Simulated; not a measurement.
# Pb2Ga4O8, r2SCAN: a self-consistent calculation at fixed positions

Program: an electronic-structure code (development build), plane waves with its own PAW datasets. The cell is strained, with displaced atoms. It was generated, and needn't be a real material.

## Input

Lengths are in Å, energies in eV and positions fractional. Keys for the starting density, mixing and convergence are left out.

```yaml
crystal:
  lattice:
    - [2.84488, -0.102566, 4.658238]
    - [0.119952, 8.815105, -0.26768]
    - [-2.595399, -0.177922, 4.705982]
  atoms:
    - { symbol: Pb, position: [0.067955, 0.246158, 0.938427] }
    - { symbol: Pb, position: [0.935736, 0.741938, 0.047239] }
    - { symbol: Ga, position: [0.335157, 0.046401, 0.384427] }
    - { symbol: Ga, position: [0.643148, 0.950564, 0.720595] }
    - { symbol: Ga, position: [0.63956, 0.560013, 0.725683] }
    - { symbol: Ga, position: [0.352549, 0.454321, 0.355464] }
    - { symbol: O, position: [0.365393, 0.072429, 0.001253] }
    - { symbol: O, position: [0.384048, 0.438876, 0.994822] }
    - { symbol: O, position: [0.985726, 0.006824, 0.670294] }
    - { symbol: O, position: [0.003054, 0.495852, 0.658705] }
    - { symbol: O, position: [0.634709, 0.845419, 0.365339] }
    - { symbol: O, position: [0.653892, 0.568072, 0.361568] }
    - { symbol: O, position: [0.635062, 0.765445, 0.850615] }
    - { symbol: O, position: [0.385715, 0.255275, 0.484578] }
kpoints:
  mp_grid: { grid: [4, 2, 4], shift: [0.5, 0.0, 0.0] }
magnetization:
  spin_polarized: false
scf:
  occupations: { method: fermi_dirac }
  lower_state_search: "off"
hamiltonian:
  pseudopotentials: { kind: paw }
  xc: r2scan
basis:
  ecutwfc: 500
```

## Result

- Free energy: -43552.3251 eV per cell, -3110.8804 eV per atom (its zero depends on the PAW datasets)
- Energy extrapolated to zero smearing: -43552.3251 eV per cell
- Valence electrons: 128
- k-points at the start of the run: 16
- Spin: not polarised

Electrons near each atom are the smooth valence density's integral over a sphere (radii in Å: Pb 1.40, Ga 1.40, O 0.95). The spheres may overlap, only waves up to 11 Å⁻¹ are summed, and the values aren't ionic charges.

| Atom | Electrons |
|---|---|
| Pb 1 | 11.87 |
| Pb 2 | 12.24 |
| Ga 3 | 12.48 |
| Ga 4 | 13.14 |
| Ga 5 | 12.97 |
| Ga 6 | 12.96 |
| O 7 | 5.69 |
| O 8 | 5.75 |
| O 9 | 5.78 |
| O 10 | 5.71 |
| O 11 | 5.71 |
| O 12 | 5.72 |
| O 13 | 5.78 |
| O 14 | 5.71 |

Long-wave Fourier components of the smooth valence density, as the integral over the cell of the density times exp(-iG·r), in electrons:

| h k l | d, Å | Re | Im |
|---|---|---|---|
| 0 1 0 | 8.800 | -2.01 | 3.41 |
| 1 0 0 | 4.741 | -17.6 | 0.35 |
| 1 0 1 | 4.677 | -2.64 | 9.71 |
| 0 0 1 | 4.662 | -2.65 | 11.7 |
| 0 2 0 | 4.400 | 22.5 | -0.93 |
| 1 -1 1 | 4.237 | -13.3 | 2.29 |
| 0 1 -1 | 4.217 | 4.20 | -0.41 |
| 1 -1 0 | 4.183 | 35.1 | 0.52 |
| 1 1 0 | 4.164 | -31.6 | -3.50 |
| 1 1 1 | 4.030 | 9.33 | -2.44 |
| 0 1 1 | 4.030 | -4.35 | 6.52 |
| 1 -2 1 | 3.306 | -34.9 | 4.53 |
| 0 2 -1 | 3.292 | -27.2 | -7.13 |
| 1 -2 0 | 3.234 | -20.1 | -2.04 |

This state isn't known to be the ground state.
